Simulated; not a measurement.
# Cu2Al2O4, PBE +U: a self-consistent calculation at fixed positions

Program: an electronic-structure code (development build), plane waves with its own PAW datasets. The cell matches entry 9008313 of the Crystallography Open Database, at 1.010 times its volume per atom.

## Input

Lengths are in Å, energies in eV and positions fractional. Keys for the starting density, mixing and convergence are left out.

```yaml
crystal:
  lattice:
    - [2.86725145, 0.0, 0.0]
    - [-1.43362572, 2.48311199, 0.0]
    - [0.0, 0.0, 11.32955585]
  atoms:
    - { symbol: Cu, position: [0.33333, 0.66667, 0.25] }
    - { symbol: Cu, position: [0.66666, 0.33333, 0.75] }
    - { symbol: Al, position: [0.0, 0.0, 0.0] }
    - { symbol: Al, position: [0.0, 0.0, 0.5] }
    - { symbol: O, position: [0.33333, 0.66667, 0.0859] }
    - { symbol: O, position: [0.66666, 0.33333, 0.5859] }
    - { symbol: O, position: [0.33333, 0.66667, 0.4141] }
    - { symbol: O, position: [0.66667, 0.33334, 0.9141] }
kpoints:
  mp_grid: { grid: [7, 7, 2], shift: [0.0, 0.0, 0.5] }
magnetization:
  spin_polarized: false
scf:
  occupations: { method: fermi_dirac }
hamiltonian:
  pseudopotentials: { kind: paw }
  xc: pbe
  hubbard: { projectors: atomic, sites: [{ species: Cu, l: d, u_eff: 3.14 }] }
basis:
  ecutwfc: 420
```

## Result

- Free energy: -16600.9310 eV per cell, -2075.1164 eV per atom (its zero depends on the PAW datasets)
- Energy extrapolated to zero smearing: -16600.9310 eV per cell
- Valence electrons: 68
- k-points at the start of the run: 8
- Spin: not polarised

Electrons near each atom are the smooth valence density's integral over a sphere (radii in Å: Cu 1.40, Al 1.40, O 0.95). The spheres may overlap, only waves up to 11 Å⁻¹ are summed, and the values aren't ionic charges.

| Atom | Electrons |
|---|---|
| Cu 1 | 18.93 |
| Cu 2 | 18.93 |
| Al 3 | 3.78 |
| Al 4 | 3.78 |
| O 5 | 5.85 |
| O 6 | 5.85 |
| O 7 | 5.85 |
| O 8 | 5.85 |

Eigenvalues of the Hubbard occupation matrices (for one spin):

- Cu 1 3d: 0.91 1.00 1.00 1.00 1.00
- Cu 2 3d: 0.91 1.00 1.00 1.00 1.00

Long-wave Fourier components of the smooth valence density, as its integral over the cell times exp(-iG·r), in electrons:

| h k l | d, Å | Re | Im |
|---|---|---|---|
| 0 0 2 | 5.665 | -20.7 | 0.00 |
| 0 0 4 | 2.832 | 19.6 | 0.00 |
| 0 1 0 | 2.483 | -20.7 | 0.00 |
| 1 0 0 | 2.483 | -20.7 | 0.00 |
| 1 -1 0 | 2.483 | -20.7 | 0.00 |
| 0 1 1 | 2.425 | 29.3 | 0.00 |
| 0 1 -1 | 2.425 | -29.3 | 0.00 |
| 1 0 1 | 2.425 | -29.3 | 0.00 |
| 1 0 -1 | 2.425 | 29.3 | 0.00 |
| 1 -1 1 | 2.425 | 29.3 | 0.00 |
| 1 -1 -1 | 2.425 | -29.3 | 0.00 |
| 0 1 2 | 2.274 | 9.17 | 0.00 |
| 0 1 -2 | 2.274 | 9.17 | 0.00 |
| 1 0 2 | 2.274 | 9.17 | 0.00 |

This state isn't known to be the ground state.
